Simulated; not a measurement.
# Sc6RhTe2, PBE: a self-consistent calculation at fixed positions

Program: an electronic-structure code (development build), plane waves with its own PAW datasets. The cell is strained, with displaced atoms. It was generated, and needn't be a real material.

## Input

Lengths are in Å, energies in eV and positions fractional. Keys for the starting density, mixing and convergence are left out.

```yaml
crystal:
  lattice:
    - [3.892251, 6.741878, 0.00024]
    - [-3.892528, 6.742038, -2.0e-05]
    - [0.000129, 6.3e-05, 3.871636]
  atoms:
    - { symbol: Sc, position: [0.238128, 0.759074, 0.025472] }
    - { symbol: Sc, position: [0.736348, 0.025192, 0.967753] }
    - { symbol: Sc, position: [0.981694, 0.252724, 0.013823] }
    - { symbol: Sc, position: [0.605268, 0.401344, 0.493788] }
    - { symbol: Sc, position: [0.393438, 4.4e-05, 0.504416] }
    - { symbol: Sc, position: [0.988055, 0.620579, 0.514613] }
    - { symbol: Rh, position: [0.980077, 0.017926, 0.524208] }
    - { symbol: Te, position: [0.333513, 0.329086, 0.005641] }
    - { symbol: Te, position: [0.663367, 0.664567, 0.962672] }
kpoints:
  mp_grid: { grid: [3, 3, 5], shift: [0.0, 0.0, 0.5] }
magnetization:
  spin_polarized: false
scf:
  occupations: { method: gaussian, width: 0.0206 }
hamiltonian:
  pseudopotentials: { kind: paw }
  xc: pbe
basis:
  ecutwfc: 420
```

## Result

- Free energy: -33184.4934 eV per cell, -3687.1659 eV per atom (its zero depends on the PAW datasets)
- Energy extrapolated to zero smearing: -33184.4917 eV per cell
- Valence electrons: 115
- k-points at the start of the run: 23
- Spin: not polarised

Electrons near each atom are the smooth valence density's integral over a sphere (radii in Å: Sc 1.40, Rh 1.40, Te 1.40). The spheres may overlap, only waves up to 11 Å⁻¹ are summed, and the values aren't ionic charges.

| Atom | Electrons |
|---|---|
| Sc 1 | 9.53 |
| Sc 2 | 9.65 |
| Sc 3 | 9.62 |
| Sc 4 | 9.52 |
| Sc 5 | 9.47 |
| Sc 6 | 9.45 |
| Rh 7 | 16.34 |
| Te 8 | 14.25 |
| Te 9 | 14.27 |

Long-wave Fourier components of the smooth valence density, as its integral over the cell times exp(-iG·r), in electrons:

| h k l | d, Å | Re | Im |
|---|---|---|---|
| 0 1 0 | 6.742 | 6.17 | -2.55 |
| 1 1 0 | 6.742 | 7.38 | -0.34 |
| 1 0 0 | 6.742 | 4.91 | 3.57 |
| 1 2 0 | 3.893 | 18.5 | -2.17 |
| 1 -1 0 | 3.892 | 15.8 | -0.94 |
| 2 1 0 | 3.892 | 19.7 | 4.23 |
| 0 0 1 | 3.872 | 9.33 | 4.49 |
| 0 2 0 | 3.371 | 3.09 | -4.56 |
| 2 2 0 | 3.371 | 4.32 | -1.07 |
| 2 0 0 | 3.371 | 4.52 | 3.17 |
| 1 0 1 | 3.357 | -15.8 | -0.89 |
| 0 1 -1 | 3.357 | -8.78 | -3.00 |
| 1 1 1 | 3.357 | -9.66 | -1.05 |
| 1 1 -1 | 3.357 | -9.99 | 1.17 |

This state isn't known to be the ground state.
